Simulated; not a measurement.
# Sr, a composed functional: a self-consistent calculation at fixed positions

Program: an electronic-structure code (development build), plane waves with its own PAW datasets. The system is an isolated atom, molecule or cluster in a periodic box.

## Input

Lengths are in Å, energies in eV and positions fractional. Keys for the starting density, mixing and convergence are left out.

```yaml
crystal:
  lattice:
    - [10.451934, 0.0, 0.0]
    - [0.0, 8.661165, 0.0]
    - [0.0, 0.0, 10.597625]
  atoms:
    - { symbol: Sr, position: [0.991355, 0.839599, 0.511561] }
kpoints:
  mp_grid: { grid: [1, 1, 1], shift: [0.0, 0.0, 0.0] }
magnetization:
  spin_polarized: false
scf:
  occupations: { method: fermi_dirac }
  lower_state_search: "off"
hamiltonian:
  pseudopotentials: { kind: paw }
  xc: { exchange: r2scan, correlation: pbesol }
basis:
  ecutwfc: 500
```

## Result

- Free energy: -3560.0287 eV per cell, -3560.0287 eV per atom (its zero depends on the PAW datasets)
- Energy extrapolated to zero smearing: -3560.0287 eV per cell
- Valence electrons: 10
- k-points at the start of the run: 1
- Spin: not polarised

Electrons near each atom are the smooth valence density's integral over a sphere (radii in Å: Sr 1.40). The spheres may overlap, only waves up to 11 Å⁻¹ are summed, and the values aren't ionic charges.

| Atom | Electrons |
|---|---|
| Sr 1 | 7.85 |

Long-wave Fourier components of the smooth valence density, as its integral over the cell times exp(-iG·r), in electrons:

| h k l | d, Å | Re | Im |
|---|---|---|---|
| 0 0 1 | 10.598 | -9.01 | 0.66 |
| 1 0 0 | 10.452 | 8.99 | 0.49 |
| 0 1 0 | 8.661 | 4.56 | 7.23 |
| 1 0 1 | 7.442 | -8.25 | 0.15 |
| 1 0 -1 | 7.442 | -8.18 | -1.04 |
| 0 1 1 | 6.706 | -4.68 | -6.35 |
| 0 1 -1 | 6.706 | -3.71 | -6.96 |
| 1 1 0 | 6.669 | 3.83 | 6.87 |
| 1 -1 0 | 6.669 | 4.55 | -6.42 |
| 1 1 1 | 5.644 | -4.02 | -6.12 |
| 1 1 -1 | 5.644 | -3.09 | -6.64 |
| 1 -1 1 | 5.644 | -3.79 | 6.26 |
| 1 -1 -1 | 5.644 | -4.66 | 5.65 |
| 0 0 2 | 5.299 | 7.06 | -1.03 |

This state isn't known to be the ground state.
